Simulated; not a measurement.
# Am2, PBE: a self-consistent calculation at fixed positions

Program: an electronic-structure code (development build), plane waves with its own PAW datasets. The cell matches entry 9008461 of the Crystallography Open Database, at 1.039 times its volume per atom.

## Input

Lengths are in Å, energies in eV and positions fractional. Keys for the starting density, mixing and convergence are left out.

```yaml
crystal:
  lattice:
    - [2.47812641, 2.47812641, 4.95625281]
    - [-2.47812641, 2.47812641, 0.0]
    - [2.47812641, 2.47812641, 0.0]
  atoms:
    - { symbol: Am, position: [0.0, 0.0, 0.0] }
    - { symbol: Am, position: [0.5, 0.5, 0.0] }
kpoints:
  mp_grid: { grid: [4, 5, 6], shift: [0.0, 0.5, 0.5] }
magnetization:
  spin_polarized: true
scf:
  occupations: { method: fermi_dirac, width: 0.124 }
hamiltonian:
  pseudopotentials: { kind: paw }
  xc: pbe
basis:
  ecutwfc: 420
```

## Result

- Free energy: -31230.2096 eV per cell, -15615.1048 eV per atom (its zero depends on the PAW datasets)
- Energy extrapolated to zero smearing: -31230.1083 eV per cell
- Valence electrons: 34
- k-points at the start of the run: 60 (the crystal's symmetry wasn't imposed)
- Spin: collinear
- Total spin moment of the cell: about 0.0 μB

Electrons near each atom are the smooth valence density's integral over a sphere (radii in Å: Am 1.40). The spheres may overlap, only waves up to 11 Å⁻¹ are summed, and the values aren't ionic charges. The spin moments are the program's own, from other spheres that don't overlap.

| Atom | Electrons | Spin moment, μB |
|---|---|---|
| Am 1 | 14.49 | -6.46 |
| Am 2 | 14.49 | 6.46 |

Long-wave Fourier components of the smooth valence density, as the integral over the cell of the density times exp(-iG·r), in electrons:

| h k l | d, Å | Re | Im |
|---|---|---|---|
| 0 0 1 | 2.861 | 16.4 | 0.00 |
| 1 1 0 | 2.861 | 16.3 | 0.00 |
| 1 -1 0 | 2.861 | 16.3 | 0.00 |
| 2 0 1 | 2.861 | 16.4 | 0.00 |
| 1 1 1 | 2.478 | 13.5 | 0.00 |
| 1 -1 1 | 2.478 | 13.5 | 0.00 |
| 2 0 0 | 2.478 | 13.6 | 0.00 |
| 0 2 0 | 1.752 | 6.94 | 0.00 |
| 2 0 2 | 1.752 | 6.94 | 0.00 |
| 1 1 -1 | 1.752 | 6.91 | 0.00 |
| 1 -1 -1 | 1.752 | 6.91 | 0.00 |
| 3 1 1 | 1.752 | 6.91 | 0.00 |
| 3 -1 1 | 1.752 | 6.91 | 0.00 |
| 0 2 1 | 1.494 | 4.20 | 0.00 |

This state isn't known to be the ground state. An open f shell has many self-consistent states, and a run often ends in a higher one.
